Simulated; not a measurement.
# P2Au6Se6, a composed functional: a self-consistent calculation at fixed positions

Program: an electronic-structure code (development build), plane waves with its own PAW datasets. The cell is a known structure type with other elements put in, at an estimated volume, with no exact symmetry. It was generated, and needn't be a real material.

## Input

Lengths are in Å, energies in eV and positions fractional. Keys for the starting density, mixing and convergence are left out.

```yaml
crystal:
  lattice:
    - [5.71275336, 3.25350083, 2.82821279]
    - [-5.52996074, 3.02407762, 2.73081586]
    - [-0.10729074, -6.38854554, 2.9034815]
  atoms:
    - { symbol: P, position: [0.979355, 0.96488, 0.967542] }
    - { symbol: P, position: [0.481024, 0.499484, 0.462487] }
    - { symbol: Au, position: [0.477963, 0.272351, 0.959081] }
    - { symbol: Au, position: [0.922527, 0.447813, 0.286976] }
    - { symbol: Au, position: [0.260894, 0.916561, 0.461196] }
    - { symbol: Au, position: [0.429452, 0.778991, 0.992261] }
    - { symbol: Au, position: [0.797161, 0.963555, 0.445332] }
    - { symbol: Au, position: [0.979726, 0.410724, 0.7748] }
    - { symbol: Se, position: [0.572084, 0.264293, 0.290602] }
    - { symbol: Se, position: [0.262757, 0.618185, 0.274565] }
    - { symbol: Se, position: [0.239001, 0.283013, 0.594697] }
    - { symbol: Se, position: [0.736653, 0.733165, 0.078645] }
    - { symbol: Se, position: [0.784706, 0.1332, 0.783753] }
    - { symbol: Se, position: [0.081091, 0.731317, 0.740439] }
kpoints:
  mp_grid: { grid: [3, 3, 3], shift: [0.5, 0.0, 0.0] }
magnetization:
  spin_polarized: false
scf:
  occupations: { method: fermi_dirac, width: 0.1456 }
  lower_state_search: "off"
hamiltonian:
  pseudopotentials: { kind: paw }
  xc: { exchange: { pbe: 0.33, b88: 0.67 }, correlation: lyp }
basis:
  ecutwfc: 420
```

## Result

- Free energy: -113344.8094 eV per cell, -8096.0578 eV per atom (its zero depends on the PAW datasets)
- Energy extrapolated to zero smearing: -113344.7885 eV per cell
- Valence electrons: 220
- k-points at the start of the run: 14
- Spin: not polarised

Electrons near each atom are the smooth valence density's integral over a sphere (radii in Å: P 1.39, Au 1.40, Se 1.40). The spheres may overlap, only waves up to 11 Å⁻¹ are summed, and the values aren't ionic charges.

| Atom | Electrons |
|---|---|
| P 1 | 4.38 |
| P 2 | 4.72 |
| Au 3 | 17.93 |
| Au 4 | 17.92 |
| Au 5 | 18.06 |
| Au 6 | 18.00 |
| Au 7 | 17.88 |
| Au 8 | 18.56 |
| Se 9 | 15.49 |
| Se 10 | 15.62 |
| Se 11 | 15.05 |
| Se 12 | 15.28 |
| Se 13 | 15.86 |
| Se 14 | 15.42 |

Long-wave Fourier components of the smooth valence density, as its integral over the cell times exp(-iG·r), in electrons:

| h k l | d, Å | Re | Im |
|---|---|---|---|
| 1 0 0 | 6.427 | 4.83 | -1.20 |
| 0 0 1 | 6.409 | -3.28 | -3.00 |
| 0 1 0 | 6.230 | -6.98 | -2.14 |
| 1 0 -1 | 5.626 | -33.6 | -7.78 |
| 1 -1 0 | 5.617 | -32.1 | 4.03 |
| 0 1 -1 | 5.429 | -30.5 | 0.51 |
| 1 -1 -1 | 4.254 | 7.43 | 0.92 |
| 1 -1 1 | 4.195 | -7.48 | -0.63 |
| 1 1 -1 | 4.101 | -1.04 | -2.23 |
| 1 0 1 | 3.906 | -17.1 | 40.7 |
| 0 1 1 | 3.884 | 0.73 | 21.3 |
| 1 1 0 | 3.828 | 1.72 | 19.7 |
| 2 -1 0 | 3.409 | -35.4 | 24.2 |
| 2 0 -1 | 3.385 | 32.9 | -8.28 |

This state isn't known to be the ground state.
